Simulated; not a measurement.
# HoS2Cs, PBE: a self-consistent calculation at fixed positions

Program: an electronic-structure code (development build), plane waves with its own PAW datasets. The cell is a known structure type with other elements put in, then strained and with its atoms displaced. It was generated, and needn't be a real material.

## Input

Lengths are in Å, energies in eV and positions fractional. Keys for the starting density, mixing and convergence are left out.

```yaml
crystal:
  lattice:
    - [2.096857, 3.676127, 0.028209]
    - [-1.915751, 3.571565, 0.012893]
    - [-0.03148, -2.371136, 7.552521]
  atoms:
    - { symbol: Ho, position: [0.523904, 0.476813, 0.493807] }
    - { symbol: S, position: [0.24864, 0.415058, 0.754597] }
    - { symbol: S, position: [0.830413, 0.773354, 0.401417] }
    - { symbol: Cs, position: [0.948975, 0.06923, 0.995419] }
kpoints:
  mp_grid: { grid: [5, 5, 3], shift: [0.0, 0.5, 0.5] }
magnetization:
  spin_polarized: false
scf:
  occupations: { method: fermi_dirac }
  lower_state_search: "off"
hamiltonian:
  pseudopotentials: { kind: paw }
  xc: pbe
basis:
  ecutwfc: 420
```

## Result

- Free energy: -18796.1112 eV per cell, -4699.0278 eV per atom (its zero depends on the PAW datasets)
- Energy extrapolated to zero smearing: -18795.7738 eV per cell
- Valence electrons: 42
- k-points at the start of the run: 38
- Spin: not polarised

Electrons near each atom are the smooth valence density's integral over a sphere (radii in Å: Ho 1.40, S 1.32, Cs 1.40). The spheres may overlap, only waves up to 11 Å⁻¹ are summed, and the values aren't ionic charges.

| Atom | Electrons |
|---|---|
| Ho 1 | 19.12 |
| S 2 | 5.35 |
| S 3 | 5.59 |
| Cs 4 | 6.78 |

Long-wave Fourier components of the smooth valence density, as its integral over the cell times exp(-iG·r), in electrons:

| h k l | d, Å | Re | Im |
|---|---|---|---|
| 0 0 1 | 7.566 | -16.1 | 1.79 |
| 0 0 2 | 3.783 | 17.3 | 5.20 |
| 1 1 -1 | 3.569 | -7.00 | -1.43 |
| 1 0 0 | 3.548 | -9.29 | 3.10 |
| 1 1 0 | 3.460 | 14.2 | 4.37 |
| 1 0 -1 | 3.407 | 11.8 | -3.16 |
| 0 1 0 | 3.395 | -13.4 | -2.15 |
| 0 1 -1 | 3.287 | 13.6 | 0.36 |
| 1 0 1 | 3.047 | 19.7 | -3.38 |
| 1 1 -2 | 3.036 | 19.1 | -1.22 |
| 0 1 1 | 2.937 | 18.2 | -3.35 |
| 1 1 1 | 2.846 | -10.1 | -2.02 |
| 1 0 -2 | 2.797 | -7.98 | 5.56 |
| 0 1 -2 | 2.740 | -6.50 | -0.32 |

This state isn't known to be the ground state.
